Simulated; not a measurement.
# IrCd2Na3O6F, PBE: a self-consistent calculation at fixed positions

Program: an electronic-structure code (development build), plane waves with its own PAW datasets. The cell is a crystal's, with a point defect. It was generated, and needn't be a real material.

## Input

Lengths are in Å, energies in eV and positions fractional. Keys for the starting density, mixing and convergence are left out.

```yaml
crystal:
  lattice:
    - [2.875357, 4.855746, 0.084329]
    - [2.85732, -4.845305, -0.225143]
    - [2.097945, -0.165586, -5.638179]
  atoms:
    - { symbol: Ir, position: [0.972758, 0.961834, 0.003458] }
    - { symbol: Cd, position: [0.702068, 0.346774, 0.006105] }
    - { symbol: Cd, position: [0.322621, 0.690877, 0.990073] }
    - { symbol: Na, position: [0.491047, 0.49364, 0.485622] }
    - { symbol: Na, position: [0.820663, 0.154946, 0.530542] }
    - { symbol: Na, position: [0.181116, 0.853409, 0.479097] }
    - { symbol: O, position: [0.652363, 0.943269, 0.233628] }
    - { symbol: O, position: [0.075691, 0.366837, 0.769093] }
    - { symbol: O, position: [0.33892, 0.0105, 0.792295] }
    - { symbol: O, position: [0.926083, 0.650539, 0.21445] }
    - { symbol: O, position: [0.790217, 0.800156, 0.791907] }
    - { symbol: O, position: [0.235918, 0.210187, 0.191244] }
    - { symbol: F, position: [0.958463, 0.473994, 0.17109] }
kpoints:
  mp_grid: { grid: [4, 4, 3], shift: [0.0, 0.0, 0.0] }
magnetization:
  spin_polarized: false
scf:
  occupations: { method: fermi_dirac }
  lower_state_search: "off"
hamiltonian:
  pseudopotentials: { kind: paw }
  xc: pbe
basis:
  ecutwfc: 420
```

## Result

- Free energy: -37101.3464 eV per cell, -2853.9497 eV per atom (its zero depends on the PAW datasets)
- Energy extrapolated to zero smearing: -37101.2532 eV per cell
- Valence electrons: 127
- k-points at the start of the run: 26
- Spin: not polarised

Electrons near each atom are the smooth valence density's integral over a sphere (radii in Å: Ir 1.40, Cd 1.40, Na 1.40, O 0.95, F 0.96). The spheres may overlap, only waves up to 11 Å⁻¹ are summed, and the values aren't ionic charges.

| Atom | Electrons |
|---|---|
| Ir 1 | 16.78 |
| Cd 2 | 19.23 |
| Cd 3 | 19.63 |
| Na 4 | 8.40 |
| Na 5 | 8.55 |
| Na 6 | 8.47 |
| O 7 | 5.63 |
| O 8 | 5.61 |
| O 9 | 5.72 |
| O 10 | 6.65 |
| O 11 | 5.70 |
| O 12 | 5.58 |
| F 13 | 7.61 |

Long-wave Fourier components of the smooth valence density, as its integral over the cell times exp(-iG·r), in electrons:

| h k l | d, Å | Re | Im |
|---|---|---|---|
| 0 0 1 | 5.577 | 35.8 | -5.37 |
| 1 -1 0 | 4.844 | -9.47 | -2.34 |
| 1 0 0 | 4.716 | 10.9 | 3.75 |
| 0 1 0 | 4.615 | -0.49 | 5.02 |
| 0 1 1 | 4.397 | -4.83 | 10.4 |
| 1 0 1 | 4.290 | 9.61 | 0.01 |
| 1 -1 -1 | 3.775 | -3.83 | -5.31 |
| 1 -1 1 | 3.549 | -13.9 | -1.04 |
| 1 0 -1 | 3.164 | 0.63 | 5.71 |
| 0 1 -1 | 3.064 | -5.47 | -1.11 |
| 0 1 2 | 2.877 | -12.8 | 6.15 |
| 1 1 1 | 2.849 | 11.2 | 2.19 |
| 1 0 2 | 2.795 | -2.00 | -6.90 |
| 2 -1 0 | 2.793 | 7.02 | -1.77 |

This state isn't known to be the ground state.
